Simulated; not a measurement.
# C2SbN2As2, r2SCAN: a self-consistent calculation at fixed positions

Program: an electronic-structure code (development build), plane waves with its own PAW datasets. The cell is a known structure type with other elements put in, at an estimated volume. It was generated, and needn't be a real material.

## Input

Lengths are in Å, energies in eV and positions fractional. Keys for the starting density, mixing and convergence are left out.

```yaml
crystal:
  lattice:
    - [0.0, 4.103555, 0.0]
    - [5.52183, -2.051778, 0.0]
    - [0.601188, 0.0, -6.505282]
  atoms:
    - { symbol: C, position: [0.2597, 0.5194, 0.7739] }
    - { symbol: C, position: [0.7403, 0.4806, 0.2261] }
    - { symbol: Sb, position: [0.0, 0.0, 0.0] }
    - { symbol: "N", position: [0.358, 0.716, 0.8362] }
    - { symbol: "N", position: [0.642, 0.284, 0.1638] }
    - { symbol: As, position: [0.1269, 0.2538, 0.6778] }
    - { symbol: As, position: [0.8731, 0.7462, 0.3222] }
kpoints:
  mp_grid: { grid: [5, 4, 3], shift: [0.5, 0.5, 0.5] }
magnetization:
  spin_polarized: false
scf:
  occupations: { method: fermi_dirac }
  lower_state_search: "off"
hamiltonian:
  pseudopotentials: { kind: paw }
  xc: r2scan
basis:
  ecutwfc: 500
```

## Result

- Free energy: -17493.6975 eV per cell, -2499.0996 eV per atom (its zero depends on the PAW datasets)
- Energy extrapolated to zero smearing: -17493.6215 eV per cell
- Valence electrons: 63
- k-points at the start of the run: 30
- Spin: not polarised

Electrons near each atom are the smooth valence density's integral over a sphere (radii in Å: C 1.06, Sb 1.40, N 1.02, As 1.40). The spheres may overlap, only waves up to 11 Å⁻¹ are summed, and the values aren't ionic charges.

| Atom | Electrons |
|---|---|
| C 1 | 4.89 |
| C 2 | 4.89 |
| Sb 3 | 13.00 |
| N 4 | 5.22 |
| N 5 | 5.22 |
| As 6 | 14.71 |
| As 7 | 14.71 |

Long-wave Fourier components of the smooth valence density, as its integral over the cell times exp(-iG·r), in electrons:

| h k l | d, Å | Re | Im |
|---|---|---|---|
| 0 0 1 | 6.505 | 6.85 | 0.00 |
| 0 1 0 | 5.498 | 3.23 | 0.00 |
| 0 1 1 | 4.404 | 23.8 | 0.00 |
| 0 1 -1 | 4.021 | -4.67 | 0.00 |
| 1 0 0 | 3.845 | 21.1 | 0.00 |
| 1 -1 0 | 3.845 | 21.1 | 0.00 |
| 1 0 1 | 3.357 | 24.2 | 0.00 |
| 1 -1 -1 | 3.357 | 24.2 | 0.00 |
| 1 0 -1 | 3.264 | -22.7 | 0.00 |
| 1 -1 1 | 3.264 | -22.7 | 0.00 |
| 0 0 2 | 3.253 | -11.8 | 0.00 |
| 0 1 2 | 2.920 | -7.62 | 0.00 |
| 0 2 0 | 2.749 | -12.6 | 0.00 |
| 1 1 0 | 2.734 | 0.60 | 0.00 |

This state isn't known to be the ground state.
